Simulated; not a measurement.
# Zn8Cl4N4, PBE: a self-consistent calculation at fixed positions

Program: an electronic-structure code (development build), plane waves with its own PAW datasets. The cell is strained, with displaced atoms. It was generated, and needn't be a real material.

## Input

Lengths are in Å, energies in eV and positions fractional. Keys for the starting density, mixing and convergence are left out.

```yaml
crystal:
  lattice:
    - [6.027589, -0.014008, 0.297499]
    - [-0.016877, 7.523307, -0.021737]
    - [0.287949, -0.017463, 5.84775]
  atoms:
    - { symbol: Zn, position: [0.414344, 0.314041, 0.673799] }
    - { symbol: Zn, position: [0.651038, 0.660894, 0.203123] }
    - { symbol: Zn, position: [0.148217, 0.821774, 0.208589] }
    - { symbol: Zn, position: [0.850558, 0.182118, 0.713077] }
    - { symbol: Zn, position: [0.02844, 0.476405, 0.32053] }
    - { symbol: Zn, position: [0.950509, 0.556469, 0.85875] }
    - { symbol: Zn, position: [0.481159, 0.926615, 0.84758] }
    - { symbol: Zn, position: [0.521535, 0.04333, 0.3126] }
    - { symbol: Cl, position: [0.599143, 0.658259, 0.634078] }
    - { symbol: Cl, position: [0.403609, 0.391432, 0.152081] }
    - { symbol: Cl, position: [0.922033, 0.131473, 0.099782] }
    - { symbol: Cl, position: [0.049714, 0.900834, 0.628203] }
    - { symbol: "N", position: [0.057108, 0.381274, 0.595415] }
    - { symbol: "N", position: [0.903035, 0.623761, 0.105993] }
    - { symbol: "N", position: [0.460125, 0.867371, 0.092892] }
    - { symbol: "N", position: [0.551559, 0.121841, 0.665239] }
kpoints:
  mp_grid: { grid: [3, 3, 3], shift: [0.5, 0.5, 0.0] }
magnetization:
  spin_polarized: false
scf:
  occupations: { method: fermi_dirac }
  lower_state_search: "off"
hamiltonian:
  pseudopotentials: { kind: paw }
  xc: pbe
basis:
  ecutwfc: 420
```

## Result

- Free energy: -32405.7843 eV per cell, -2025.3615 eV per atom (its zero depends on the PAW datasets)
- Energy extrapolated to zero smearing: -32405.7843 eV per cell
- Valence electrons: 144
- k-points at the start of the run: 14
- Spin: not polarised

Electrons near each atom are the smooth valence density's integral over a sphere (radii in Å: Zn 1.40, Cl 1.28, N 1.02). The spheres may overlap, only waves up to 11 Å⁻¹ are summed, and the values aren't ionic charges.

| Atom | Electrons |
|---|---|
| Zn 1 | 11.77 |
| Zn 2 | 12.32 |
| Zn 3 | 11.24 |
| Zn 4 | 11.63 |
| Zn 5 | 11.95 |
| Zn 6 | 12.47 |
| Zn 7 | 12.97 |
| Zn 8 | 11.31 |
| Cl 9 | 6.25 |
| Cl 10 | 6.23 |
| Cl 11 | 6.22 |
| Cl 12 | 6.23 |
| N 13 | 4.83 |
| N 14 | 5.53 |
| N 15 | 5.31 |
| N 16 | 5.11 |

Long-wave Fourier components of the smooth valence density, as its integral over the cell times exp(-iG·r), in electrons:

| h k l | d, Å | Re | Im |
|---|---|---|---|
| 0 1 0 | 7.523 | -0.77 | 3.88 |
| 1 0 0 | 6.006 | -2.68 | 7.21 |
| 0 0 1 | 5.826 | 4.13 | -1.51 |
| 1 -1 0 | 4.703 | -24.0 | -3.84 |
| 1 1 0 | 4.684 | -24.5 | -1.55 |
| 0 1 -1 | 4.619 | -20.5 | 11.7 |
| 0 1 1 | 4.594 | 22.0 | 21.5 |
| 1 0 1 | 4.404 | -5.51 | 0.86 |
| 1 0 -1 | 3.990 | 6.94 | 5.55 |
| 1 -1 1 | 3.813 | -9.50 | -2.51 |
| 1 1 1 | 3.789 | -6.73 | -5.49 |
| 0 2 0 | 3.762 | 7.43 | -2.16 |
| 1 1 -1 | 3.527 | 1.57 | -13.7 |
| 1 -1 -1 | 3.524 | 0.88 | -2.57 |

This state isn't known to be the ground state.
